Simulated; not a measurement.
# CdPr, PBE: a self-consistent calculation at fixed positions

Program: an electronic-structure code (development build), plane waves with its own PAW datasets. The cell matches entry 1524969 of the Crystallography Open Database, at 1.029 times its volume per atom.

## Input

Lengths are in Å, energies in eV and positions fractional. Keys for the starting density, mixing and convergence are left out.

```yaml
crystal:
  lattice:
    - [3.805544, 0.0, 0.0]
    - [0.0, 3.805544, 0.0]
    - [0.0, 0.0, 3.93677]
  atoms:
    - { symbol: Cd, position: [0.0, 0.0, 0.0] }
    - { symbol: Pr, position: [0.5, 0.5, 0.5] }
kpoints:
  mp_grid: { grid: [5, 5, 5], shift: [0.5, 0.5, 0.0] }
magnetization:
  spin_polarized: false
scf:
  occupations: { method: fermi_dirac }
  lower_state_search: "off"
hamiltonian:
  pseudopotentials: { kind: paw }
  xc: pbe
basis:
  ecutwfc: 420
```

## Result

- Free energy: -15188.9348 eV per cell, -7594.4674 eV per atom (its zero depends on the PAW datasets)
- Energy extrapolated to zero smearing: -15188.6771 eV per cell
- Valence electrons: 33
- k-points at the start of the run: 18
- Spin: not polarised

Electrons near each atom are the smooth valence density's integral over a sphere (radii in Å: Cd 1.40, Pr 1.40). The spheres may overlap, only waves up to 11 Å⁻¹ are summed, and the values aren't ionic charges.

| Atom | Electrons |
|---|---|
| Cd 1 | 18.81 |
| Pr 2 | 10.40 |

Long-wave Fourier components of the smooth valence density, as the integral over the cell of the density times exp(-iG·r), in electrons:

| h k l | d, Å | Re | Im |
|---|---|---|---|
| 0 0 1 | 3.937 | 8.05 | 0.00 |
| 0 1 0 | 3.805 | 8.07 | 0.00 |
| 1 0 0 | 3.805 | 8.07 | 0.00 |
| 0 1 1 | 2.736 | 17.4 | 0.00 |
| 0 1 -1 | 2.736 | 17.4 | 0.00 |
| 1 0 1 | 2.736 | 17.4 | 0.00 |
| 1 0 -1 | 2.736 | 17.4 | 0.00 |
| 1 1 0 | 2.691 | 17.1 | 0.00 |
| 1 -1 0 | 2.691 | 17.1 | 0.00 |
| 1 1 1 | 2.221 | 7.00 | 0.00 |
| 1 1 -1 | 2.221 | 7.00 | 0.00 |
| 1 -1 1 | 2.221 | 7.00 | 0.00 |
| 1 -1 -1 | 2.221 | 7.00 | 0.00 |
| 0 0 2 | 1.968 | 11.4 | 0.00 |

This state isn't known to be the ground state. Spin polarisation was switched off, and a magnetic state may lie much lower.
